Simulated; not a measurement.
# Ir2C2Ba, r2SCAN with spin-orbit coupling: a self-consistent calculation at fixed positions

Program: an electronic-structure code (development build), plane waves with its own PAW datasets. The cell is a known structure type with other elements put in, at an estimated volume. It was generated, and needn't be a real material.

## Input

Lengths are in Å, energies in eV and positions fractional. Keys for the starting density, mixing and convergence are left out.

```yaml
crystal:
  lattice:
    - [0.0, 3.906495, 0.0]
    - [3.906495, 0.0, 0.0]
    - [1.953247, 1.953247, -5.662183]
  atoms:
    - { symbol: Ir, position: [0.75, 0.25, 0.5], spin: 1, spin_axis: [0.31004, 0.31004, -0.89875] }
    - { symbol: Ir, position: [0.25, 0.75, 0.5], spin: 1, spin_axis: [0.31004, 0.31004, -0.89875] }
    - { symbol: C, position: [0.375, 0.375, 0.25] }
    - { symbol: C, position: [0.625, 0.625, 0.75] }
    - { symbol: Ba, position: [0.0, 0.0, 0.0] }
kpoints:
  mp_grid: { grid: [5, 5, 3], shift: [0.0, 0.0, 0.5] }
magnetization:
  noncollinear: true
  spin_orbit: true
scf:
  occupations: { method: fermi_dirac }
hamiltonian:
  pseudopotentials: { kind: paw_fr }
  xc: r2scan
basis:
  ecutwfc: 500
```

## Result

- Free energy: -30298.3214 eV per cell, -6059.6643 eV per atom (its zero depends on the PAW datasets)
- Energy extrapolated to zero smearing: -30298.2941 eV per cell
- Valence electrons: 52
- k-points at the start of the run: 24
- Spin: spinor wavefunctions, with every site's spin moment under 0.01 μB

Electrons near each atom are the smooth valence density's integral over a sphere (radii in Å: Ir 1.40, C 1.06, Ba 1.40). The spheres may overlap, only waves up to 11 Å⁻¹ are summed, and the values aren't ionic charges.

| Atom | Electrons |
|---|---|
| Ir 1 | 15.88 |
| Ir 2 | 15.88 |
| C 3 | 3.34 |
| C 4 | 3.34 |
| Ba 5 | 7.41 |

Long-wave Fourier components of the smooth valence density, as its integral over the cell times exp(-iG·r), in electrons:

| h k l | d, Å | Re | Im |
|---|---|---|---|
| 0 0 1 | 5.662 | -21.8 | 0.00 |
| 0 1 0 | 3.693 | 0.78 | 0.00 |
| 1 0 0 | 3.693 | 0.78 | 0.00 |
| 0 1 1 | 3.693 | 0.78 | 0.00 |
| 1 0 1 | 3.693 | 0.78 | 0.00 |
| 0 0 2 | 2.831 | 17.3 | 0.00 |
| 1 -1 0 | 2.762 | -11.2 | 0.00 |
| 1 1 1 | 2.762 | -11.2 | 0.00 |
| 0 1 -1 | 2.715 | 5.45 | 0.00 |
| 1 0 -1 | 2.715 | 5.45 | 0.00 |
| 0 1 2 | 2.715 | 5.45 | 0.00 |
| 1 0 2 | 2.715 | 5.45 | 0.00 |
| 1 1 0 | 2.483 | 18.3 | 0.00 |
| 1 -1 1 | 2.483 | 18.3 | 0.00 |

This state isn't known to be the ground state.
